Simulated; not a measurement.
# S8Ga8, a composed functional: a self-consistent calculation at fixed positions

Program: an electronic-structure code (development build), plane waves with its own PAW datasets. The cell is a known structure type with other elements put in, at an estimated volume. It was generated, and needn't be a real material.

## Input

Lengths are in Å, energies in eV and positions fractional. Keys for the starting density, mixing and convergence are left out.

```yaml
crystal:
  lattice:
    - [4.89628, 4.533481, 0.0]
    - [4.89628, -4.533481, 0.0]
    - [1.922543, 0.0, -8.551858]
  atoms:
    - { symbol: S, position: [0.538, 0.462, 0.25] }
    - { symbol: S, position: [0.462, 0.538, 0.75] }
    - { symbol: Ga, position: [0.5362, 0.764, 0.13] }
    - { symbol: Ga, position: [0.236, 0.4638, 0.37] }
    - { symbol: Ga, position: [0.4638, 0.236, 0.87] }
    - { symbol: Ga, position: [0.764, 0.5362, 0.63] }
    - { symbol: S, position: [0.0508, 0.9492, 0.25] }
    - { symbol: S, position: [0.9492, 0.0508, 0.75] }
    - { symbol: S, position: [0.4905, 0.9015, 0.3343] }
    - { symbol: S, position: [0.0985, 0.5095, 0.1657] }
    - { symbol: S, position: [0.5095, 0.0985, 0.6657] }
    - { symbol: S, position: [0.9015, 0.4905, 0.8343] }
    - { symbol: Ga, position: [0.2007, 0.7959, 0.4334] }
    - { symbol: Ga, position: [0.2041, 0.7993, 0.0666] }
    - { symbol: Ga, position: [0.7993, 0.2041, 0.5666] }
    - { symbol: Ga, position: [0.7959, 0.2007, 0.9334] }
kpoints:
  mp_grid: { grid: [3, 3, 2], shift: [0.5, 0.5, 0.5] }
magnetization:
  spin_polarized: false
scf:
  occupations: { method: cold, width: 0.1101 }
  lower_state_search: "off"
hamiltonian:
  pseudopotentials: { kind: paw }
  xc:
    exchange: { pbe: { weight: 1.0, kappa: 1.036, mu: 0.1503 } }
    correlation: pbesol
basis:
  ecutwfc: 420
```

## Result

- Free energy: -37185.4008 eV per cell, -2324.0875 eV per atom (its zero depends on the PAW datasets)
- Energy extrapolated to zero smearing: -37185.4019 eV per cell
- Valence electrons: 152
- k-points at the start of the run: 6
- Spin: not polarised

Electrons near each atom are the smooth valence density's integral over a sphere (radii in Å: S 1.32, Ga 1.40). The spheres may overlap, only waves up to 11 Å⁻¹ are summed, and the values aren't ionic charges.

| Atom | Electrons |
|---|---|
| S 1 | 5.52 |
| S 2 | 5.52 |
| Ga 3 | 12.46 |
| Ga 4 | 12.46 |
| Ga 5 | 12.46 |
| Ga 6 | 12.46 |
| S 7 | 5.54 |
| S 8 | 5.54 |
| S 9 | 5.52 |
| S 10 | 5.52 |
| S 11 | 5.52 |
| S 12 | 5.52 |
| Ga 13 | 12.47 |
| Ga 14 | 12.47 |
| Ga 15 | 12.47 |
| Ga 16 | 12.47 |

Long-wave Fourier components of the smooth valence density, as its integral over the cell times exp(-iG·r), in electrons:

| h k l | d, Å | Re | Im |
|---|---|---|---|
| 0 1 0 | 6.577 | -9.31 | 0.00 |
| 1 0 0 | 6.577 | -9.31 | 0.00 |
| 0 1 1 | 5.641 | 44.8 | 0.00 |
| 1 0 1 | 5.641 | -44.8 | 0.00 |
| 0 1 -1 | 4.870 | -26.7 | 0.00 |
| 1 0 -1 | 4.870 | 26.7 | 0.00 |
| 1 1 0 | 4.777 | 33.9 | 0.00 |
| 1 -1 0 | 4.534 | -29.9 | 0.00 |
| 0 0 2 | 4.276 | 0.97 | 0.00 |
| 1 -1 1 | 4.005 | 19.0 | 0.00 |
| 1 -1 -1 | 4.005 | -19.0 | 0.00 |
| 0 1 2 | 3.861 | 30.5 | 0.00 |
| 1 0 2 | 3.861 | 30.5 | 0.00 |
| 1 1 2 | 3.603 | -11.8 | 0.00 |

This state isn't known to be the ground state.
